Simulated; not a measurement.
# Ir4Ce2Sn4, PBE: a self-consistent calculation at fixed positions

Program: an electronic-structure code (development build), plane waves with its own PAW datasets. The cell is disordered. It was generated, and needn't be a real material.

## Input

Lengths are in Å, energies in eV and positions fractional. Keys for the starting density, mixing and convergence are left out.

```yaml
crystal:
  lattice:
    - [5.333036, -1.0219, 0.898979]
    - [0.863443, 6.295394, 1.690758]
    - [-0.119924, 0.818493, 6.935831]
  atoms:
    - { symbol: Ir, position: [0.919438, 0.855632, 0.335775] }
    - { symbol: Ir, position: [0.669783, 0.081052, 0.810532] }
    - { symbol: Ce, position: [0.847277, 0.340892, 0.144981] }
    - { symbol: Ce, position: [0.348239, 0.626469, 0.199262] }
    - { symbol: Sn, position: [0.849701, 0.494204, 0.673682] }
    - { symbol: Sn, position: [0.36422, 0.335442, 0.932487] }
    - { symbol: Ir, position: [0.491179, 0.758672, 0.709935] }
    - { symbol: Ir, position: [0.193949, 0.22126, 0.624658] }
    - { symbol: Sn, position: [0.391787, 0.020677, 0.332766] }
    - { symbol: Sn, position: [0.01169, 0.795419, 0.811341] }
kpoints:
  mp_grid: { grid: [4, 3, 3], shift: [0.5, 0.0, 0.0] }
magnetization:
  spin_polarized: false
scf:
  occupations: { method: fermi_dirac }
  lower_state_search: "off"
hamiltonian:
  pseudopotentials: { kind: paw }
  xc: pbe
basis:
  ecutwfc: 420
```

## Result

- Free energy: -84987.7928 eV per cell, -8498.7793 eV per atom (its zero depends on the PAW datasets)
- Energy extrapolated to zero smearing: -84987.5153 eV per cell
- Valence electrons: 148
- k-points at the start of the run: 18
- Spin: not polarised

Electrons near each atom are the smooth valence density's integral over a sphere (radii in Å: Ir 1.40, Ce 1.40, Sn 1.40). The spheres may overlap, only waves up to 11 Å⁻¹ are summed, and the values aren't ionic charges.

| Atom | Electrons |
|---|---|
| Ir 1 | 15.77 |
| Ir 2 | 15.85 |
| Ce 3 | 9.45 |
| Ce 4 | 9.35 |
| Sn 5 | 12.55 |
| Sn 6 | 12.52 |
| Ir 7 | 15.98 |
| Ir 8 | 15.77 |
| Sn 9 | 12.37 |
| Sn 10 | 12.43 |

Long-wave Fourier components of the smooth valence density, as its integral over the cell times exp(-iG·r), in electrons:

| h k l | d, Å | Re | Im |
|---|---|---|---|
| 0 0 1 | 6.442 | -3.73 | 26.3 |
| 0 1 0 | 6.111 | 11.3 | 2.68 |
| 0 1 1 | 5.580 | -5.97 | -12.1 |
| 1 0 0 | 5.452 | -2.02 | -2.23 |
| 1 0 1 | 4.473 | -14.4 | -1.52 |
| 1 -1 0 | 4.191 | 2.69 | -3.49 |
| 1 1 1 | 4.033 | 17.6 | 8.02 |
| 1 1 0 | 3.956 | -13.2 | 6.32 |
| 1 0 -1 | 3.907 | -1.92 | 8.10 |
| 0 1 -1 | 3.789 | -13.4 | -2.70 |
| 1 -1 -1 | 3.779 | 0.49 | 3.91 |
| 0 1 2 | 3.417 | -22.6 | 6.44 |
| 1 -1 1 | 3.297 | -11.8 | 3.77 |
| 0 2 1 | 3.267 | 5.08 | -11.8 |

This state isn't known to be the ground state.
